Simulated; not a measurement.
# H2Li2Sn8, r2SCAN: a self-consistent calculation at fixed positions

Program: an electronic-structure code (development build), plane waves with its own PAW datasets. The cell is a known structure type with other elements put in, at an estimated volume. It was generated, and needn't be a real material.

## Input

Lengths are in Å, energies in eV and positions fractional. Keys for the starting density, mixing and convergence are left out.

```yaml
crystal:
  lattice:
    - [0.0, 6.510712, 0.0]
    - [6.510712, 0.0, 0.0]
    - [3.255356, 3.255356, -5.603848]
  atoms:
    - { symbol: H, position: [0.25, 0.25, 0.5] }
    - { symbol: H, position: [0.75, 0.75, 0.5] }
    - { symbol: Li, position: [0.0, 0.0, 0.0] }
    - { symbol: Li, position: [0.5, 0.5, 0.0] }
    - { symbol: Sn, position: [0.7095, 0.5245, 0.266] }
    - { symbol: Sn, position: [0.5245, 0.0245, 0.266] }
    - { symbol: Sn, position: [0.0245, 0.2095, 0.266] }
    - { symbol: Sn, position: [0.2095, 0.7095, 0.266] }
    - { symbol: Sn, position: [0.7905, 0.2905, 0.734] }
    - { symbol: Sn, position: [0.9755, 0.7905, 0.734] }
    - { symbol: Sn, position: [0.4755, 0.9755, 0.734] }
    - { symbol: Sn, position: [0.2905, 0.4755, 0.734] }
kpoints:
  mp_grid: { grid: [3, 3, 3], shift: [0.0, 0.0, 0.0] }
magnetization:
  spin_polarized: false
scf:
  occupations: { method: fermi_dirac }
  lower_state_search: "off"
hamiltonian:
  pseudopotentials: { kind: paw }
  xc: r2scan
basis:
  ecutwfc: 500
```

## Result

- Free energy: -48746.5484 eV per cell, -4062.2124 eV per atom (its zero depends on the PAW datasets)
- Energy extrapolated to zero smearing: -48746.4576 eV per cell
- Valence electrons: 120
- k-points at the start of the run: 6
- Spin: not polarised

Electrons near each atom are the smooth valence density's integral over a sphere (radii in Å: H 0.66, Li 1.40, Sn 1.40). The spheres may overlap, only waves up to 11 Å⁻¹ are summed, and the values aren't ionic charges.

| Atom | Electrons |
|---|---|
| H 1 | 0.53 |
| H 2 | 0.53 |
| Li 3 | 2.85 |
| Li 4 | 2.85 |
| Sn 5 | 12.21 |
| Sn 6 | 12.21 |
| Sn 7 | 12.21 |
| Sn 8 | 12.21 |
| Sn 9 | 12.21 |
| Sn 10 | 12.21 |
| Sn 11 | 12.21 |
| Sn 12 | 12.21 |

Long-wave Fourier components of the smooth valence density, as its integral over the cell times exp(-iG·r), in electrons:

| h k l | d, Å | Re | Im |
|---|---|---|---|
| 0 0 1 | 5.604 | -6.19 | 0.00 |
| 1 1 1 | 4.604 | -19.6 | 0.00 |
| 1 -1 0 | 4.604 | -19.6 | 0.00 |
| 1 1 0 | 3.557 | 4.72 | 0.00 |
| 1 1 2 | 3.557 | 4.72 | 0.00 |
| 1 -1 1 | 3.557 | 4.72 | 0.00 |
| 1 -1 -1 | 3.557 | 4.72 | 0.00 |
| 0 2 1 | 3.255 | -22.3 | 0.00 |
| 2 0 1 | 3.255 | -22.3 | 0.00 |
| 1 2 1 | 2.818 | 31.6 | 0.00 |
| 1 2 2 | 2.818 | 31.6 | 0.00 |
| 1 -2 0 | 2.818 | -31.6 | 0.00 |
| 1 -2 -1 | 2.818 | -31.6 | 0.00 |
| 2 1 1 | 2.818 | -31.6 | 0.00 |

This state isn't known to be the ground state.
